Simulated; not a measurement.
# Zn2Na2Sb2, PBEsol with spin-orbit coupling: a self-consistent calculation at fixed positions

Program: an electronic-structure code (development build), plane waves with its own PAW datasets. The cell is strained, with displaced atoms. It was generated, and needn't be a real material.

## Input

Lengths are in Å, energies in eV and positions fractional. Keys for the starting density, mixing and convergence are left out.

```yaml
crystal:
  lattice:
    - [4.546542, -0.09479, 0.0212]
    - [-0.09479, 4.471515, -0.039096]
    - [0.035763, -0.065952, 7.571028]
  atoms:
    - { symbol: Zn, position: [0.738605, 0.290431, 0.500685] }
    - { symbol: Zn, position: [0.273213, 0.704282, 0.489544] }
    - { symbol: Na, position: [0.264554, 0.275501, 0.135426] }
    - { symbol: Na, position: [0.717466, 0.735604, 0.854802] }
    - { symbol: Sb, position: [0.245296, 0.238427, 0.73813] }
    - { symbol: Sb, position: [0.737691, 0.750696, 0.284311] }
kpoints:
  mp_grid: { grid: [4, 4, 3], shift: [0.0, 0.5, 0.0] }
magnetization:
  noncollinear: true
  spin_orbit: true
scf:
  occupations: { method: methfessel_paxton, width: 0.096 }
hamiltonian:
  pseudopotentials: { kind: paw_fr }
  xc: pbesol
basis:
  ecutwfc: 420
```

## Result

- Free energy: -22335.9633 eV per cell, -3722.6605 eV per atom (its zero depends on the PAW datasets)
- Energy extrapolated to zero smearing: -22335.9636 eV per cell
- Valence electrons: 72
- k-points at the start of the run: 24
- Spin: spinor wavefunctions, with every site's spin moment under 0.01 μB

Electrons near each atom are the smooth valence density's integral over a sphere (radii in Å: Zn 1.40, Na 1.40, Sb 1.40). The spheres may overlap, only waves up to 11 Å⁻¹ are summed, and the values aren't ionic charges.

| Atom | Electrons |
|---|---|
| Zn 1 | 11.10 |
| Zn 2 | 11.11 |
| Na 3 | 8.24 |
| Na 4 | 8.23 |
| Sb 5 | 13.12 |
| Sb 6 | 13.20 |

Long-wave Fourier components of the smooth valence density, as the integral over the cell of the density times exp(-iG·r), in electrons:

| h k l | d, Å | Re | Im |
|---|---|---|---|
| 0 0 1 | 7.570 | -15.7 | -0.04 |
| 1 0 0 | 4.543 | -5.00 | -0.08 |
| 0 1 0 | 4.468 | -6.37 | 0.01 |
| 1 0 1 | 3.911 | 10.4 | -1.46 |
| 1 0 -1 | 3.881 | -8.59 | -2.55 |
| 0 1 -1 | 3.877 | -6.87 | -2.95 |
| 0 1 1 | 3.819 | 14.3 | -0.43 |
| 0 0 2 | 3.785 | -4.13 | 3.83 |
| 1 -1 0 | 3.255 | 16.3 | 2.50 |
| 1 1 0 | 3.121 | -14.3 | -2.24 |
| 1 -1 1 | 3.011 | 22.6 | 0.71 |
| 1 -1 -1 | 2.970 | 20.3 | -1.08 |
| 1 0 2 | 2.921 | -17.4 | -1.09 |
| 0 1 -2 | 2.913 | 13.9 | -0.38 |

This state isn't known to be the ground state.
